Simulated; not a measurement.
# Pb2Mn2O6, r2SCAN: a self-consistent calculation at fixed positions

Program: an electronic-structure code (development build), plane waves with its own PAW datasets. The cell is a known structure type with other elements put in, at an estimated volume. It was generated, and needn't be a real material.

## Input

Lengths are in Å, energies in eV and positions fractional. Keys for the starting density, mixing and convergence are left out.

```yaml
crystal:
  lattice:
    - [7.83251759, 0.0, 0.0]
    - [0.0, 3.9162588, 0.0]
    - [0.0, 0.0, 3.9162588]
  atoms:
    - { symbol: Pb, position: [0.0, 0.0, 0.0] }
    - { symbol: Pb, position: [0.5, 0.0, 0.0] }
    - { symbol: Mn, position: [0.25, 0.5, 0.5], spin: 4.5 }
    - { symbol: Mn, position: [0.75, 0.5, 0.5], spin: 4.5 }
    - { symbol: O, position: [0.0, 0.5, 0.5] }
    - { symbol: O, position: [0.5, 0.5, 0.5] }
    - { symbol: O, position: [0.25, 0.0, 0.5] }
    - { symbol: O, position: [0.75, 0.0, 0.5] }
    - { symbol: O, position: [0.25, 0.5, 0.0] }
    - { symbol: O, position: [0.75, 0.5, 0.0] }
kpoints:
  mp_grid: { grid: [3, 5, 5], shift: [0.0, 0.0, 0.0] }
magnetization:
  spin_polarized: true
scf:
  occupations: { method: tetrahedron }
hamiltonian:
  pseudopotentials: { kind: paw }
  xc: r2scan
basis:
  ecutwfc: 500
```

## Result

- Free energy: -35061.6193 eV per cell, -3506.1619 eV per atom (its zero depends on the PAW datasets)
- Valence electrons: 94
- k-points at the start of the run: 12
- Spin: collinear
- Total spin moment of the cell: about 6.0 μB

Electrons near each atom are the smooth valence density's integral over a sphere (radii in Å: Pb 1.40, Mn 1.40, O 0.95). The spheres may overlap, only waves up to 11 Å⁻¹ are summed, and the values aren't ionic charges. The spin moments are the program's own, from other spheres that don't overlap.

| Atom | Electrons | Spin moment, μB |
|---|---|---|
| Pb 1 | 11.75 | -0.02 |
| Pb 2 | 11.75 | -0.02 |
| Mn 3 | 15.18 | 2.75 |
| Mn 4 | 15.18 | 2.75 |
| O 5 | 5.67 | -0.03 |
| O 6 | 5.67 | -0.03 |
| O 7 | 5.67 | -0.03 |
| O 8 | 5.67 | -0.03 |
| O 9 | 5.67 | -0.03 |
| O 10 | 5.67 | -0.03 |

Long-wave Fourier components of the smooth valence density, as its integral over the cell times exp(-iG·r), in electrons:

| h k l | d, Å | Re | Im |
|---|---|---|---|
| 0 0 1 | 3.916 | -14.8 | 0.00 |
| 0 1 0 | 3.916 | -14.8 | 0.00 |
| 2 0 0 | 3.916 | -14.8 | 0.00 |
| 0 1 1 | 2.769 | 24.4 | 0.00 |
| 0 1 -1 | 2.769 | 24.4 | 0.00 |
| 2 0 1 | 2.769 | 24.4 | 0.00 |
| 2 0 -1 | 2.769 | 24.4 | 0.00 |
| 2 1 0 | 2.769 | 24.4 | 0.00 |
| 2 -1 0 | 2.769 | 24.4 | 0.00 |
| 2 1 1 | 2.261 | 15.0 | 0.00 |
| 2 1 -1 | 2.261 | 15.0 | 0.00 |
| 2 -1 1 | 2.261 | 15.0 | 0.00 |
| 2 -1 -1 | 2.261 | 15.0 | 0.00 |
| 0 0 2 | 1.958 | 40.4 | 0.00 |

This state isn't known to be the ground state.
